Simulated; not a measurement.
# Zn2LiSb2, r2SCAN: a self-consistent calculation at fixed positions

Program: an electronic-structure code (development build), plane waves with its own PAW datasets. The cell is a known structure type with other elements put in, at an estimated volume. It was generated, and needn't be a real material.

## Input

Lengths are in Å, energies in eV and positions fractional. Keys for the starting density, mixing and convergence are left out.

```yaml
crystal:
  lattice:
    - [4.273372, 0.0, 0.0]
    - [-2.136686, 3.70085, 0.0]
    - [0.0, 0.0, 7.182267]
  atoms:
    - { symbol: Zn, position: [0.3333, 0.6667, 0.6307] }
    - { symbol: Zn, position: [0.6667, 0.3333, 0.3693] }
    - { symbol: Li, position: [0.0, 0.0, 0.0] }
    - { symbol: Sb, position: [0.3333, 0.6667, 0.2571] }
    - { symbol: Sb, position: [0.6667, 0.3333, 0.7429] }
kpoints:
  mp_grid: { grid: [5, 5, 3], shift: [0.0, 0.0, 0.5] }
magnetization:
  spin_polarized: false
scf:
  occupations: { method: cold, width: 0.078 }
  lower_state_search: "off"
hamiltonian:
  pseudopotentials: { kind: paw }
  xc: r2scan
basis:
  ecutwfc: 500
```

## Result

- Free energy: -19855.6980 eV per cell, -3971.1396 eV per atom (its zero depends on the PAW datasets)
- Energy extrapolated to zero smearing: -19855.6977 eV per cell
- Valence electrons: 57
- k-points at the start of the run: 24
- Spin: not polarised

Electrons near each atom are the smooth valence density's integral over a sphere (radii in Å: Zn 1.40, Li 1.40, Sb 1.40). The spheres may overlap, only waves up to 11 Å⁻¹ are summed, and the values aren't ionic charges.

| Atom | Electrons |
|---|---|
| Zn 1 | 11.39 |
| Zn 2 | 11.39 |
| Li 3 | 2.43 |
| Sb 4 | 13.28 |
| Sb 5 | 13.28 |

Long-wave Fourier components of the smooth valence density, as its integral over the cell times exp(-iG·r), in electrons:

| h k l | d, Å | Re | Im |
|---|---|---|---|
| 0 0 1 | 7.182 | -13.7 | 0.00 |
| 1 0 0 | 3.701 | -17.7 | 0.00 |
| 0 1 0 | 3.701 | -17.7 | 0.00 |
| 1 -1 0 | 3.701 | -17.8 | 0.00 |
| 0 0 2 | 3.591 | -19.6 | 0.00 |
| 0 1 1 | 3.290 | 13.6 | 0.00 |
| 0 1 -1 | 3.290 | 2.94 | 0.00 |
| 1 0 1 | 3.290 | 2.94 | 0.00 |
| 1 0 -1 | 3.290 | 13.6 | 0.00 |
| 1 -1 1 | 3.290 | 13.6 | 0.00 |
| 1 -1 -1 | 3.290 | 2.95 | 0.00 |
| 0 1 2 | 2.577 | 22.0 | 0.00 |
| 0 1 -2 | 2.577 | -2.18 | 0.00 |
| 1 0 2 | 2.577 | -2.18 | 0.00 |

This state isn't known to be the ground state.
